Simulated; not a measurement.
# Sr2Pt2Er2, PBE: a self-consistent calculation at fixed positions

Program: an electronic-structure code (development build), plane waves with its own PAW datasets. The cell is a known structure type with other elements put in, then strained and with its atoms displaced. It was generated, and needn't be a real material.

## Input

Lengths are in Å, energies in eV and positions fractional. Keys for the starting density, mixing and convergence are left out.

```yaml
crystal:
  lattice:
    - [4.163562, 0.085681, -0.084731]
    - [0.085681, 4.245892, 0.042538]
    - [-0.163802, 0.082235, 8.15761]
  atoms:
    - { symbol: Sr, position: [0.980152, 0.50583, 0.210155] }
    - { symbol: Sr, position: [0.49426, 0.995283, 0.792899] }
    - { symbol: Pt, position: [0.976353, 0.975053, 0.998756] }
    - { symbol: Pt, position: [0.46494, 0.494424, 0.994551] }
    - { symbol: Er, position: [0.003089, 0.529742, 0.705476] }
    - { symbol: Er, position: [0.520571, 0.011795, 0.315909] }
kpoints:
  mp_grid: { grid: [4, 4, 3], shift: [0.5, 0.0, 0.0] }
magnetization:
  spin_polarized: false
scf:
  occupations: { method: fermi_dirac }
  lower_state_search: "off"
hamiltonian:
  pseudopotentials: { kind: paw }
  xc: pbe
basis:
  ecutwfc: 420
```

## Result

- Free energy: -56305.1547 eV per cell, -9384.1925 eV per atom (its zero depends on the PAW datasets)
- Energy extrapolated to zero smearing: -56304.5841 eV per cell
- Valence electrons: 100
- k-points at the start of the run: 24
- Spin: not polarised

Electrons near each atom are the smooth valence density's integral over a sphere (radii in Å: Sr 1.40, Pt 1.40, Er 1.40). The spheres may overlap, only waves up to 11 Å⁻¹ are summed, and the values aren't ionic charges.

| Atom | Electrons |
|---|---|
| Sr 1 | 8.54 |
| Sr 2 | 8.62 |
| Pt 3 | 17.18 |
| Pt 4 | 17.17 |
| Er 5 | 20.10 |
| Er 6 | 20.05 |

Long-wave Fourier components of the smooth valence density, as its integral over the cell times exp(-iG·r), in electrons:

| h k l | d, Å | Re | Im |
|---|---|---|---|
| 0 0 1 | 8.151 | 24.2 | 1.61 |
| 0 1 0 | 4.242 | 0.09 | 4.07 |
| 1 0 0 | 4.158 | 0.28 | 1.49 |
| 0 0 2 | 4.076 | -9.69 | 4.90 |
| 0 1 1 | 3.797 | -6.25 | -18.4 |
| 1 0 -1 | 3.767 | -1.20 | -20.7 |
| 0 1 -1 | 3.731 | 1.87 | 20.9 |
| 1 0 1 | 3.644 | 5.26 | 17.5 |
| 1 1 0 | 3.033 | -16.8 | 11.3 |
| 1 0 -2 | 2.972 | -1.43 | 21.2 |
| 0 1 2 | 2.971 | 4.48 | 21.6 |
| 1 -1 0 | 2.910 | -16.1 | -0.47 |
| 0 1 -2 | 2.908 | 0.05 | -22.3 |
| 1 1 -1 | 2.856 | 27.2 | 3.85 |

This state isn't known to be the ground state.
